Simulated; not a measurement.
# Co3Sn3Yb3, a composed functional: a self-consistent calculation at fixed positions

Program: an electronic-structure code (development build), plane waves with its own PAW datasets. The cell is a known structure type with other elements put in, then strained and with its atoms displaced. It was generated, and needn't be a real material.

## Input

Lengths are in Å, energies in eV and positions fractional. Keys for the starting density, mixing and convergence are left out.

```yaml
crystal:
  lattice:
    - [2.376596, 3.984626, 0.021778]
    - [-2.324373, 3.954475, 0.041333]
    - [-0.044371, 0.082675, 10.517937]
  atoms:
    - { symbol: Co, position: [0.340222, 0.335496, 0.181607] }
    - { symbol: Co, position: [0.329295, 0.327216, 0.825183] }
    - { symbol: Sn, position: [0.32929, 0.342598, 0.522783] }
    - { symbol: Yb, position: [0.965904, 0.036378, 0.334882] }
    - { symbol: Yb, position: [0.009165, 0.982839, 0.656164] }
    - { symbol: Yb, position: [0.993111, 0.02398, 0.992665] }
    - { symbol: Co, position: [0.646704, 0.671188, 0.498945] }
    - { symbol: Sn, position: [0.696609, 0.64649, 0.149839] }
    - { symbol: Sn, position: [0.655817, 0.703368, 0.848351] }
kpoints:
  mp_grid: { grid: [5, 5, 2], shift: [0.0, 0.0, 0.0] }
magnetization:
  spin_polarized: false
scf:
  occupations: { method: fermi_dirac }
  lower_state_search: standard
hamiltonian:
  pseudopotentials: { kind: paw }
  xc: { exchange: r2scan, correlation: pbesol }
basis:
  ecutwfc: 500
```

## Result

- Free energy: -75002.9092 eV per cell, -8333.6566 eV per atom (its zero depends on the PAW datasets)
- Energy extrapolated to zero smearing: -75002.5998 eV per cell
- Valence electrons: 165
- k-points at the start of the run: 26
- Spin: not polarised

Electrons near each atom are the smooth valence density's integral over a sphere (radii in Å: Co 1.39, Sn 1.40, Yb 1.40). The spheres may overlap, only waves up to 11 Å⁻¹ are summed, and the values aren't ionic charges.

| Atom | Electrons |
|---|---|
| Co 1 | 16.41 |
| Co 2 | 16.45 |
| Sn 3 | 12.43 |
| Yb 4 | 22.00 |
| Yb 5 | 22.05 |
| Yb 6 | 22.05 |
| Co 7 | 16.45 |
| Sn 8 | 12.42 |
| Sn 9 | 12.43 |

Long-wave Fourier components of the smooth valence density, as its integral over the cell times exp(-iG·r), in electrons:

| h k l | d, Å | Re | Im |
|---|---|---|---|
| 0 0 1 | 10.517 | -1.27 | 1.94 |
| 0 0 2 | 5.258 | 2.78 | -1.44 |
| 1 0 0 | 4.068 | 19.5 | -0.40 |
| 0 1 0 | 4.022 | 20.7 | -8.22 |
| 1 1 0 | 3.969 | 19.6 | 2.99 |
| 1 0 1 | 3.795 | 7.50 | -4.61 |
| 1 0 -1 | 3.793 | -5.75 | -2.76 |
| 0 1 1 | 3.776 | -5.34 | -3.64 |
| 0 1 -1 | 3.737 | 4.90 | -9.81 |
| 1 1 1 | 3.733 | -5.49 | 1.12 |
| 1 1 -1 | 3.694 | -2.20 | 5.55 |
| 0 0 3 | 3.506 | -13.4 | 10.5 |
| 1 0 2 | 3.219 | -3.24 | 11.4 |
| 0 1 2 | 3.218 | 4.61 | 16.9 |

This state isn't known to be the ground state.
